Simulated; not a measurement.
# TiCs2Br6, HSE06: a self-consistent calculation at fixed positions

Program: an electronic-structure code (development build), plane waves with its own PAW datasets. The cell is a known structure type with other elements put in, at an estimated volume. It was generated, and needn't be a real material.

## Input

Lengths are in Å, energies in eV and positions fractional. Keys for the starting density, mixing and convergence are left out.

```yaml
crystal:
  lattice:
    - [0.0, 5.084371, 5.084371]
    - [5.084371, 0.0, 5.084371]
    - [5.084371, 5.084371, 0.0]
  atoms:
    - { symbol: Ti, position: [0.0, 0.0, 0.0] }
    - { symbol: Cs, position: [0.25, 0.25, 0.25] }
    - { symbol: Cs, position: [0.75, 0.75, 0.75] }
    - { symbol: Br, position: [0.765, 0.235, 0.235] }
    - { symbol: Br, position: [0.235, 0.765, 0.235] }
    - { symbol: Br, position: [0.235, 0.765, 0.765] }
    - { symbol: Br, position: [0.765, 0.235, 0.765] }
    - { symbol: Br, position: [0.235, 0.235, 0.765] }
    - { symbol: Br, position: [0.765, 0.765, 0.235] }
kpoints:
  mp_grid: { grid: [2, 2, 2], shift: [0, 0, 0] }
magnetization:
  spin_polarized: false
scf:
  occupations: { method: gaussian, width: 0.0553 }
hamiltonian:
  pseudopotentials: { kind: paw }
  xc: hse06
basis:
  ecutwfc: 420
```

## Result

The hybrid ran on the mesh above. Its free energy and density were then corrected to a 3×3×3 mesh, by adding the change that a PBE run showed between the two meshes.

- Free energy: -30574.3031 eV per cell, -3397.1448 eV per atom (its zero depends on the PAW datasets)
- Valence electrons: 72
- k-points at the start of the run: 3
- Spin: not polarised

Electrons near each atom are the smooth valence density's integral over a sphere (radii in Å: Ti 1.40, Cs 1.40, Br 1.40). The spheres may overlap, only waves up to 11 Å⁻¹ are summed, and the values aren't ionic charges.

| Atom | Electrons |
|---|---|
| Ti 1 | 11.26 |
| Cs 2 | 6.71 |
| Cs 3 | 6.71 |
| Br 4 | 6.20 |
| Br 5 | 6.20 |
| Br 6 | 6.20 |
| Br 7 | 6.20 |
| Br 8 | 6.20 |
| Br 9 | 6.20 |

Long-wave Fourier components of the smooth valence density, as its integral over the cell times exp(-iG·r), in electrons:

| h k l | d, Å | Re | Im |
|---|---|---|---|
| 0 0 1 | 5.871 | 13.3 | 0.00 |
| 0 1 0 | 5.871 | 13.3 | 0.00 |
| 1 0 0 | 5.871 | 13.3 | 0.00 |
| 1 1 1 | 5.871 | 13.3 | 0.00 |
| 0 1 1 | 5.084 | 8.38 | 0.00 |
| 1 0 1 | 5.084 | 8.38 | 0.00 |
| 1 1 0 | 5.084 | 8.38 | 0.00 |
| 0 1 -1 | 3.595 | 8.83 | 0.00 |
| 1 0 -1 | 3.595 | 8.83 | 0.00 |
| 1 1 2 | 3.595 | 8.83 | 0.00 |
| 1 2 1 | 3.595 | 8.83 | 0.00 |
| 1 -1 0 | 3.595 | 8.83 | 0.00 |
| 2 1 1 | 3.595 | 8.83 | 0.00 |
| 0 1 2 | 3.066 | 6.67 | 0.00 |

This state isn't known to be the ground state.
